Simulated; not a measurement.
# ZnLi2Ge, a composed functional: a self-consistent calculation at fixed positions

Program: an electronic-structure code (development build), plane waves with its own PAW datasets. The cell is a crystal's, with a point defect. It was generated, and needn't be a real material.

## Input

Lengths are in Å, energies in eV and positions fractional. Keys for the starting density, mixing and convergence are left out.

```yaml
crystal:
  lattice:
    - [-0.121643, 3.017157, 3.052234]
    - [2.935642, -0.036436, 2.967027]
    - [2.941945, 2.938253, -0.042739]
  atoms:
    - { symbol: Zn, position: [0.755457, 0.707817, 0.784327] }
    - { symbol: Li, position: [0.488546, 0.523612, 0.442187] }
    - { symbol: Li, position: [0.928687, 0.023734, 0.060235] }
    - { symbol: Ge, position: [0.297019, 0.213559, 0.256269] }
kpoints:
  mp_grid: { grid: [5, 5, 5], shift: [0.5, 0.5, 0.0] }
magnetization:
  spin_polarized: false
scf:
  occupations: { method: fermi_dirac }
  lower_state_search: "off"
hamiltonian:
  pseudopotentials: { kind: paw }
  xc: { exchange: { pbe: 0.85, rpbe: 0.15 }, correlation: lyp }
basis:
  ecutwfc: 420
```

## Result

- Free energy: -8025.8428 eV per cell, -2006.4607 eV per atom (its zero depends on the PAW datasets)
- Energy extrapolated to zero smearing: -8025.8241 eV per cell
- Valence electrons: 32
- k-points at the start of the run: 63
- Spin: not polarised

Electrons near each atom are the smooth valence density's integral over a sphere (radii in Å: Zn 1.40, Li 1.40, Ge 1.40). The spheres may overlap, only waves up to 11 Å⁻¹ are summed, and the values aren't ionic charges.

| Atom | Electrons |
|---|---|
| Zn 1 | 11.29 |
| Li 2 | 3.20 |
| Li 3 | 3.21 |
| Ge 4 | 13.02 |

Long-wave Fourier components of the smooth valence density, as the integral over the cell of the density times exp(-iG·r), in electrons:

| h k l | d, Å | Re | Im |
|---|---|---|---|
| 1 0 0 | 3.584 | -3.00 | -0.21 |
| 0 0 1 | 3.461 | 1.53 | -3.15 |
| 0 1 0 | 3.452 | -0.01 | -1.46 |
| 1 1 1 | 3.396 | 1.31 | 0.56 |
| 1 1 0 | 3.029 | -14.3 | -0.89 |
| 0 1 1 | 2.996 | -14.5 | -2.81 |
| 1 0 1 | 2.994 | -13.8 | 6.26 |
| 1 0 -1 | 2.176 | 16.7 | -0.04 |
| 1 -1 0 | 2.159 | 15.9 | -4.66 |
| 2 1 1 | 2.143 | 16.6 | -2.01 |
| 0 1 -1 | 2.116 | 16.0 | 4.70 |
| 1 2 1 | 2.087 | 16.7 | 2.60 |
| 1 1 2 | 2.079 | 16.4 | -2.17 |
| 2 1 0 | 1.857 | 3.20 | 1.47 |

This state isn't known to be the ground state.
